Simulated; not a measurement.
# NaBeH3, r2SCAN: a self-consistent calculation at fixed positions

Program: an electronic-structure code (development build), plane waves with its own PAW datasets. The cell is disordered. It was generated, and needn't be a real material.

## Input

Lengths are in Å, energies in eV and positions fractional. Keys for the starting density, mixing and convergence are left out.

```yaml
crystal:
  lattice:
    - [2.823545, 0.038153, 0.236467]
    - [0.467191, 3.378596, -0.090999]
    - [0.201007, 0.935651, 3.648719]
  atoms:
    - { symbol: Na, position: [0.172106, 0.922139, 0.228589] }
    - { symbol: Be, position: [0.542946, 0.269874, 0.597409] }
    - { symbol: H, position: [0.782013, 0.471803, 0.108904] }
    - { symbol: H, position: [0.026695, 0.441688, 0.742396] }
    - { symbol: H, position: [0.221216, 0.703459, 0.76848] }
kpoints:
  mp_grid: { grid: [6, 6, 5], shift: [0.5, 0.0, 0.5] }
magnetization:
  spin_polarized: false
scf:
  occupations: { method: fermi_dirac, width: 0.1112 }
  lower_state_search: "off"
hamiltonian:
  pseudopotentials: { kind: paw }
  xc: r2scan
basis:
  ecutwfc: 500
```

## Result

- Free energy: -1626.3023 eV per cell, -325.2605 eV per atom (its zero depends on the PAW datasets)
- Energy extrapolated to zero smearing: -1626.2921 eV per cell
- Valence electrons: 14
- k-points at the start of the run: 90
- Spin: not polarised

Electrons near each atom are the smooth valence density's integral over a sphere (radii in Å: Na 1.40, Be 1.31, H 0.66). The spheres may overlap, only waves up to 11 Å⁻¹ are summed, and the values aren't ionic charges.

| Atom | Electrons |
|---|---|
| Na 1 | 8.72 |
| Be 2 | 1.85 |
| H 3 | 0.64 |
| H 4 | 0.70 |
| H 5 | 0.65 |

Long-wave Fourier components of the smooth valence density, as its integral over the cell times exp(-iG·r), in electrons:

| h k l | d, Å | Re | Im |
|---|---|---|---|
| 0 0 1 | 3.652 | 0.92 | -5.60 |
| 0 1 0 | 3.299 | 4.39 | 2.86 |
| 1 0 0 | 2.786 | 3.53 | -5.67 |
| 0 1 1 | 2.754 | 3.06 | -5.15 |
| 1 0 1 | 2.340 | -3.59 | -2.63 |
| 1 1 0 | 2.268 | 4.89 | -3.68 |
| 0 1 -1 | 2.225 | -2.03 | 5.67 |
| 1 1 1 | 2.166 | -2.86 | -5.50 |
| 1 0 -1 | 2.109 | 4.30 | 1.79 |
| 1 -1 0 | 2.012 | -0.98 | -5.48 |
| 0 0 2 | 1.826 | -5.58 | -1.74 |
| 1 -1 -1 | 1.802 | 5.36 | -0.40 |
| 0 1 2 | 1.763 | -3.22 | -3.10 |
| 1 1 -1 | 1.752 | 3.54 | 3.47 |

This state isn't known to be the ground state.
